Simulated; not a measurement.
# Gd2Cd4, PBE: a self-consistent calculation at fixed positions

Program: an electronic-structure code (development build), plane waves with its own PAW datasets. The cell is a known structure type with other elements put in, at an estimated volume. It was generated, and needn't be a real material.

## Input

Lengths are in Å, energies in eV and positions fractional. Keys for the starting density, mixing and convergence are left out.

```yaml
crystal:
  lattice:
    - [-2.53465849, 4.02250131, 4.2450245]
    - [5.06931596, 0.0, 0.0]
    - [2.53465849, 4.02250131, -4.2450245]
  atoms:
    - { symbol: Gd, position: [0.3, 0.05, 0.2] }
    - { symbol: Gd, position: [0.7, 0.95, 0.8] }
    - { symbol: Cd, position: [0.89, 0.335, 0.22] }
    - { symbol: Cd, position: [0.28, 0.335, 0.61] }
    - { symbol: Cd, position: [0.11, 0.665, 0.78] }
    - { symbol: Cd, position: [0.72, 0.665, 0.39] }
kpoints:
  mp_grid: { grid: [3, 4, 3], shift: [0.0, 0.5, 0.0] }
magnetization:
  spin_polarized: true
scf:
  occupations: { method: fermi_dirac }
hamiltonian:
  pseudopotentials: { kind: paw }
  xc: pbe
basis:
  ecutwfc: 420
```

## Result

- Free energy: -51684.0151 eV per cell, -8614.0025 eV per atom (its zero depends on the PAW datasets)
- Energy extrapolated to zero smearing: -51683.8646 eV per cell
- Valence electrons: 116
- k-points at the start of the run: 18 (the crystal's symmetry wasn't imposed)
- Spin: collinear
- Total spin moment of the cell: about 14.6 μB

Electrons near each atom are the smooth valence density's integral over a sphere (radii in Å: Gd 1.40, Cd 1.40). The spheres may overlap, only waves up to 11 Å⁻¹ are summed, and the values aren't ionic charges. The spin moments are the program's own, from other spheres that don't overlap.

| Atom | Electrons | Spin moment, μB |
|---|---|---|
| Gd 1 | 15.56 | 7.01 |
| Gd 2 | 15.56 | 7.01 |
| Cd 3 | 18.75 | 0.01 |
| Cd 4 | 18.75 | 0.01 |
| Cd 5 | 18.75 | 0.01 |
| Cd 6 | 18.75 | 0.01 |

Long-wave Fourier components of the smooth valence density, as the integral over the cell of the density times exp(-iG·r), in electrons:

| h k l | d, Å | Re | Im |
|---|---|---|---|
| 0 0 1 | 5.840 | -11.5 | 0.00 |
| 1 0 0 | 5.840 | 11.5 | 0.00 |
| 1 -1 -1 | 4.353 | -7.95 | 0.00 |
| 0 1 0 | 4.353 | -7.96 | 0.00 |
| 1 0 -1 | 4.245 | -9.88 | 0.00 |
| 1 0 1 | 4.022 | 23.3 | 0.00 |
| 1 -1 -2 | 3.017 | 28.2 | 0.00 |
| 2 -1 -1 | 3.017 | -28.2 | 0.00 |
| 0 1 -1 | 3.017 | 28.2 | 0.00 |
| 1 1 0 | 3.017 | -28.2 | 0.00 |
| 0 1 2 | 2.954 | -40.3 | 0.00 |
| 2 -1 0 | 2.954 | -40.3 | 0.00 |
| 1 1 1 | 2.954 | -40.3 | 0.00 |
| 1 -1 1 | 2.954 | -40.3 | 0.00 |

This state isn't known to be the ground state.
